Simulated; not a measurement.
# W2Ge, r2SCAN: a self-consistent calculation at fixed positions

Program: an electronic-structure code (development build), plane waves with its own PAW datasets. The cell is a known structure type with other elements put in, at an estimated volume. It was generated, and needn't be a real material.

## Input

Lengths are in Å, energies in eV and positions fractional. Keys for the starting density, mixing and convergence are left out.

```yaml
crystal:
  lattice:
    - [0.0, 2.798402, 2.798402]
    - [2.798402, 0.0, 2.798402]
    - [2.798402, 2.798402, 0.0]
  atoms:
    - { symbol: W, position: [0.25, 0.25, 0.25] }
    - { symbol: W, position: [0.75, 0.75, 0.75] }
    - { symbol: Ge, position: [0.0, 0.0, 0.0] }
kpoints:
  mp_grid: { grid: [6, 6, 6], shift: [0.0, 0.0, 0.0] }
magnetization:
  spin_polarized: false
scf:
  occupations: { method: gaussian, width: 0.2539 }
  lower_state_search: "off"
hamiltonian:
  pseudopotentials: { kind: paw }
  xc: r2scan
basis:
  ecutwfc: 500
```

## Result

- Free energy: -25093.3492 eV per cell, -8364.4497 eV per atom (its zero depends on the PAW datasets)
- Energy extrapolated to zero smearing: -25093.2957 eV per cell
- Valence electrons: 42
- k-points at the start of the run: 16
- Spin: not polarised

Electrons near each atom are the smooth valence density's integral over a sphere (radii in Å: W 1.40, Ge 1.40). The spheres may overlap, only waves up to 11 Å⁻¹ are summed, and the values aren't ionic charges.

| Atom | Electrons |
|---|---|
| W 1 | 13.01 |
| W 2 | 13.01 |
| Ge 3 | 14.52 |

Long-wave Fourier components of the smooth valence density, as its integral over the cell times exp(-iG·r), in electrons:

| h k l | d, Å | Re | Im |
|---|---|---|---|
| 0 0 1 | 3.231 | 10.1 | 0.00 |
| 0 1 0 | 3.231 | 10.1 | 0.00 |
| 1 0 0 | 3.231 | 10.1 | 0.00 |
| 1 1 1 | 3.231 | 10.1 | 0.00 |
| 0 1 1 | 2.798 | -4.26 | 0.00 |
| 1 0 1 | 2.798 | -4.26 | 0.00 |
| 1 1 0 | 2.798 | -4.26 | 0.00 |
| 0 1 -1 | 1.979 | 14.8 | 0.00 |
| 1 0 -1 | 1.979 | 14.8 | 0.00 |
| 1 1 2 | 1.979 | 14.8 | 0.00 |
| 1 2 1 | 1.979 | 14.8 | 0.00 |
| 1 -1 0 | 1.979 | 14.8 | 0.00 |
| 2 1 1 | 1.979 | 14.8 | 0.00 |
| 1 1 -1 | 1.688 | 6.17 | 0.00 |

This state isn't known to be the ground state.
